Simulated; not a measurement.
# Mn3Ru3Sn3, r2SCAN: a self-consistent calculation at fixed positions

Program: an electronic-structure code (development build), plane waves with its own PAW datasets. The cell is a known structure type with other elements put in, at an estimated volume. It was generated, and needn't be a real material.

## Input

Lengths are in Å, energies in eV and positions fractional. Keys for the starting density, mixing and convergence are left out.

```yaml
crystal:
  lattice:
    - [6.819246, 0.0, 0.0]
    - [-3.409623, 5.905642, 0.0]
    - [0.0, 0.0, 3.782481]
  atoms:
    - { symbol: Mn, position: [0.594, 0.0, 0.5] }
    - { symbol: Mn, position: [0.406, 0.406, 0.5] }
    - { symbol: Mn, position: [0.0, 0.594, 0.5] }
    - { symbol: Ru, position: [0.257, 0.0, 0.0] }
    - { symbol: Ru, position: [0.743, 0.743, 0.0] }
    - { symbol: Ru, position: [0.0, 0.257, 0.0] }
    - { symbol: Sn, position: [0.0, 0.0, 0.5] }
    - { symbol: Sn, position: [0.3333, 0.6667, 0.0] }
    - { symbol: Sn, position: [0.6667, 0.3333, 0.0] }
kpoints:
  mp_grid: { grid: [3, 3, 5], shift: [0.0, 0.0, 0.0] }
magnetization:
  spin_polarized: false
scf:
  occupations: { method: fermi_dirac }
  lower_state_search: "off"
hamiltonian:
  pseudopotentials: { kind: paw }
  xc: r2scan
basis:
  ecutwfc: 500
```

## Result

- Free energy: -47491.8837 eV per cell, -5276.8760 eV per atom (its zero depends on the PAW datasets)
- Energy extrapolated to zero smearing: -47491.5305 eV per cell
- Valence electrons: 135
- k-points at the start of the run: 12
- Spin: not polarised

Electrons near each atom are the smooth valence density's integral over a sphere (radii in Å: Mn 1.40, Ru 1.40, Sn 1.40). The spheres may overlap, only waves up to 11 Å⁻¹ are summed, and the values aren't ionic charges.

| Atom | Electrons |
|---|---|
| Mn 1 | 14.20 |
| Mn 2 | 14.20 |
| Mn 3 | 14.20 |
| Ru 4 | 15.23 |
| Ru 5 | 15.23 |
| Ru 6 | 15.23 |
| Sn 7 | 12.81 |
| Sn 8 | 12.60 |
| Sn 9 | 12.60 |

Long-wave Fourier components of the smooth valence density, as its integral over the cell times exp(-iG·r), in electrons:

| h k l | d, Å | Re | Im |
|---|---|---|---|
| 0 1 0 | 5.906 | 3.81 | 0.00 |
| 1 0 0 | 5.906 | 3.81 | 0.00 |
| 1 -1 0 | 5.906 | 3.80 | 0.00 |
| 0 0 1 | 3.783 | 9.17 | 0.00 |
| 1 1 0 | 3.410 | 1.02 | 0.29 |
| 2 -1 0 | 3.410 | 1.02 | -0.29 |
| 1 -2 0 | 3.410 | 1.02 | 0.29 |
| 0 1 1 | 3.185 | -0.79 | 0.00 |
| 0 1 -1 | 3.185 | -0.79 | 0.00 |
| 1 0 1 | 3.185 | -0.79 | 0.00 |
| 1 0 -1 | 3.185 | -0.79 | 0.00 |
| 1 -1 1 | 3.185 | -0.80 | 0.00 |
| 1 -1 -1 | 3.185 | -0.80 | 0.00 |
| 0 2 0 | 2.953 | 8.57 | 0.00 |

This state isn't known to be the ground state.
